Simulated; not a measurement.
# Cs4Tl2As4, PBE: a self-consistent calculation at fixed positions

Program: an electronic-structure code (development build), plane waves with its own PAW datasets. The cell is a known structure type with other elements put in, then strained and with its atoms displaced. It was generated, and needn't be a real material.

## Input

Lengths are in Å, energies in eV and positions fractional. Keys for the starting density, mixing and convergence are left out.

```yaml
crystal:
  lattice:
    - [0.017913, 0.052076, 7.107293]
    - [7.273388, -3.899797, 3.543568]
    - [7.263508, 3.915024, -3.505807]
  atoms:
    - { symbol: Cs, position: [0.344877, 0.012035, 0.689087] }
    - { symbol: Cs, position: [0.656734, 0.992264, 0.303065] }
    - { symbol: Cs, position: [0.148853, 0.692623, 0.0124] }
    - { symbol: Cs, position: [0.832606, 0.312871, 0.987864] }
    - { symbol: Tl, position: [0.23512, 0.499623, 0.498264] }
    - { symbol: Tl, position: [0.756106, 0.49387, 0.506403] }
    - { symbol: As, position: [0.329557, 0.761907, 0.430974] }
    - { symbol: As, position: [0.673627, 0.222151, 0.582595] }
    - { symbol: As, position: [0.186227, 0.414423, 0.773551] }
    - { symbol: As, position: [0.81786, 0.570371, 0.224358] }
kpoints:
  mp_grid: { grid: [4, 3, 3], shift: [0.0, 0.5, 0.0] }
magnetization:
  spin_polarized: false
scf:
  occupations: { method: fermi_dirac }
  lower_state_search: "off"
hamiltonian:
  pseudopotentials: { kind: paw }
  xc: pbe
basis:
  ecutwfc: 420
```

## Result

- Free energy: -64997.7286 eV per cell, -6499.7729 eV per atom (its zero depends on the PAW datasets)
- Energy extrapolated to zero smearing: -64997.5729 eV per cell
- Valence electrons: 122
- k-points at the start of the run: 19
- Spin: not polarised

Electrons near each atom are the smooth valence density's integral over a sphere (radii in Å: Cs 1.40, Tl 1.40, As 1.40). The spheres may overlap, only waves up to 11 Å⁻¹ are summed, and the values aren't ionic charges.

| Atom | Electrons |
|---|---|
| Cs 1 | 6.69 |
| Cs 2 | 6.68 |
| Cs 3 | 6.68 |
| Cs 4 | 6.68 |
| Tl 5 | 11.46 |
| Tl 6 | 11.43 |
| As 7 | 13.95 |
| As 8 | 13.93 |
| As 9 | 14.01 |
| As 10 | 13.96 |

Long-wave Fourier components of the smooth valence density, as its integral over the cell times exp(-iG·r), in electrons:

| h k l | d, Å | Re | Im |
|---|---|---|---|
| 0 1 1 | 7.268 | 33.4 | 0.76 |
| 0 0 1 | 6.924 | -33.9 | 1.29 |
| 0 1 0 | 6.912 | -34.8 | -1.56 |
| 1 1 0 | 6.397 | -0.61 | 0.56 |
| 1 0 -1 | 6.372 | -1.11 | 1.88 |
| 1 0 0 | 5.312 | -0.59 | 0.44 |
| 1 1 -1 | 5.235 | 1.04 | -0.07 |
| 1 1 1 | 4.299 | -24.7 | -0.32 |
| 1 -1 -1 | 4.278 | 25.7 | -2.52 |
| 1 2 0 | 4.253 | 24.6 | 3.47 |
| 1 0 -2 | 4.243 | -23.7 | -1.50 |
| 0 1 2 | 4.129 | -21.7 | 1.97 |
| 0 2 1 | 4.122 | -21.7 | -0.64 |
| 1 2 1 | 4.013 | 0.39 | 0.06 |

This state isn't known to be the ground state.
